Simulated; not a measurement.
# I3CsSn, r2SCAN: a self-consistent calculation at fixed positions

Program: an electronic-structure code (development build), plane waves with its own PAW datasets. The cell is a known structure type with other elements put in, at an estimated volume. It was generated, and needn't be a real material.

## Input

Lengths are in Å, energies in eV and positions fractional. Keys for the starting density, mixing and convergence are left out.

```yaml
crystal:
  lattice:
    - [4.202993, 2.426595, 3.55682]
    - [-4.202993, 2.426595, 3.55682]
    - [0.0, -4.8532, 3.55682]
  atoms:
    - { symbol: I, position: [0.50693, 0.99874, 0.50693] }
    - { symbol: I, position: [0.50693, 0.50693, 0.99874] }
    - { symbol: I, position: [0.99874, 0.50693, 0.50693] }
    - { symbol: Cs, position: [0.01, 0.01, 0.01] }
    - { symbol: Sn, position: [0.53943, 0.53943, 0.53943] }
kpoints:
  mp_grid: { grid: [3, 3, 3], shift: [0.0, 0.0, 0.0] }
magnetization:
  spin_polarized: false
scf:
  occupations: { method: fermi_dirac }
  lower_state_search: "off"
hamiltonian:
  pseudopotentials: { kind: paw }
  xc: r2scan
basis:
  ecutwfc: 500
```

## Result

- Free energy: -34313.6956 eV per cell, -6862.7391 eV per atom (its zero depends on the PAW datasets)
- Energy extrapolated to zero smearing: -34313.6956 eV per cell
- Valence electrons: 74
- k-points at the start of the run: 6
- Spin: not polarised

Electrons near each atom are the smooth valence density's integral over a sphere (radii in Å: I 1.40, Cs 1.40, Sn 1.40). The spheres may overlap, only waves up to 11 Å⁻¹ are summed, and the values aren't ionic charges.

| Atom | Electrons |
|---|---|
| I 1 | 15.14 |
| I 2 | 15.14 |
| I 3 | 15.14 |
| Cs 4 | 6.66 |
| Sn 5 | 12.22 |

Long-wave Fourier components of the smooth valence density, as its integral over the cell times exp(-iG·r), in electrons:

| h k l | d, Å | Re | Im |
|---|---|---|---|
| 0 1 0 | 6.014 | -19.7 | 3.87 |
| 1 0 0 | 6.014 | -19.7 | 3.87 |
| 0 0 1 | 6.014 | -19.7 | 3.87 |
| 0 1 1 | 4.303 | 1.05 | -5.70 |
| 1 0 1 | 4.303 | 1.05 | -5.70 |
| 1 1 0 | 4.303 | 1.05 | -5.70 |
| 1 -1 0 | 4.203 | 2.28 | 0.00 |
| 0 1 -1 | 4.203 | 2.28 | 0.00 |
| 1 0 -1 | 4.203 | 2.28 | 0.00 |
| 1 1 1 | 3.557 | 31.6 | 2.72 |
| 1 -1 1 | 3.445 | 28.8 | 1.07 |
| 1 -1 -1 | 3.445 | 28.8 | -1.07 |
| 1 1 -1 | 3.445 | 28.8 | 1.07 |
| 0 2 0 | 3.007 | 40.5 | -5.79 |

This state isn't known to be the ground state.
